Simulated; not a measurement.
# Au2Si2Ce, LDA with spin-orbit coupling: a self-consistent calculation at fixed positions

Program: an electronic-structure code (development build), plane waves with its own PAW datasets. The cell is strained, with displaced atoms. It was generated, and needn't be a real material.

## Input

Lengths are in Å, energies in eV and positions fractional. Keys for the starting density, mixing and convergence are left out.

```yaml
crystal:
  lattice:
    - [0.013461, 4.306516, -0.191887]
    - [4.299414, 0.013461, 0.03434]
    - [2.115794, 2.387095, -5.293202]
  atoms:
    - { symbol: Au, position: [0.76113, 0.259592, 0.50836] }
    - { symbol: Au, position: [0.240142, 0.753652, 0.516324] }
    - { symbol: Si, position: [0.363092, 0.40275, 0.225844] }
    - { symbol: Si, position: [0.626943, 0.61369, 0.789051] }
    - { symbol: Ce, position: [0.971473, 0.968901, 0.017765], spin: 1, spin_axis: [0.34236, 0.38626, -0.8565] }
kpoints:
  mp_grid: { grid: [5, 5, 4], shift: [0.5, 0.5, 0.0] }
magnetization:
  noncollinear: true
  spin_orbit: true
scf:
  occupations: { method: fermi_dirac }
hamiltonian:
  pseudopotentials: { kind: paw_fr }
  xc: lda
basis:
  ecutwfc: 420
```

## Result

- Free energy: -33425.3268 eV per cell, -6685.0654 eV per atom (its zero depends on the PAW datasets)
- Energy extrapolated to zero smearing: -33425.2178 eV per cell
- Valence electrons: 58
- k-points at the start of the run: 100
- Spin: spinor wavefunctions
- Total spin moment of the cell: about (-0.1, 0.5, 0.1) μB

Electrons near each atom are the smooth valence density's integral over a sphere (radii in Å: Au 1.40, Si 1.40, Ce 1.40). The spheres may overlap, only waves up to 11 Å⁻¹ are summed, and the values aren't ionic charges. The spin moments are the program's own, under a smooth weight round each atom that overlaps its neighbours', so an atom can show some of a neighbour's spin and they needn't add up to the total.

| Atom | Electrons | Spin moment (x, y, z), μB |
|---|---|---|
| Au 1 | 18.03 | 0.00, 0.00, 0.00 |
| Au 2 | 18.02 | 0.00, 0.00, 0.00 |
| Si 3 | 3.61 | 0.00, 0.00, 0.00 |
| Si 4 | 3.61 | 0.00, 0.00, 0.00 |
| Ce 5 | 9.30 | -0.08, 0.41, 0.06 |

Long-wave Fourier components of the smooth valence density, as the integral over the cell of the density times exp(-iG·r), in electrons:

| h k l | d, Å | Re | Im |
|---|---|---|---|
| 0 0 1 | 5.199 | -22.4 | 1.48 |
| 1 0 1 | 4.098 | 2.23 | 0.64 |
| 0 1 0 | 3.996 | 2.96 | 1.52 |
| 0 1 1 | 3.950 | 3.52 | 0.90 |
| 1 0 0 | 3.851 | 5.69 | 1.08 |
| 1 1 1 | 3.049 | -16.8 | 3.99 |
| 1 -1 0 | 3.027 | -16.8 | -0.78 |
| 1 0 2 | 2.821 | 4.95 | -0.27 |
| 0 1 -1 | 2.720 | 5.17 | 1.18 |
| 1 -1 1 | 2.704 | 25.4 | -1.30 |
| 1 1 2 | 2.691 | 24.7 | -3.70 |
| 0 1 2 | 2.677 | 4.94 | -0.32 |
| 0 0 2 | 2.599 | 22.1 | -3.77 |
| 1 0 -1 | 2.588 | 2.02 | 0.88 |

This state isn't known to be the ground state. An open f shell has many self-consistent states, and a run often ends in a higher one.
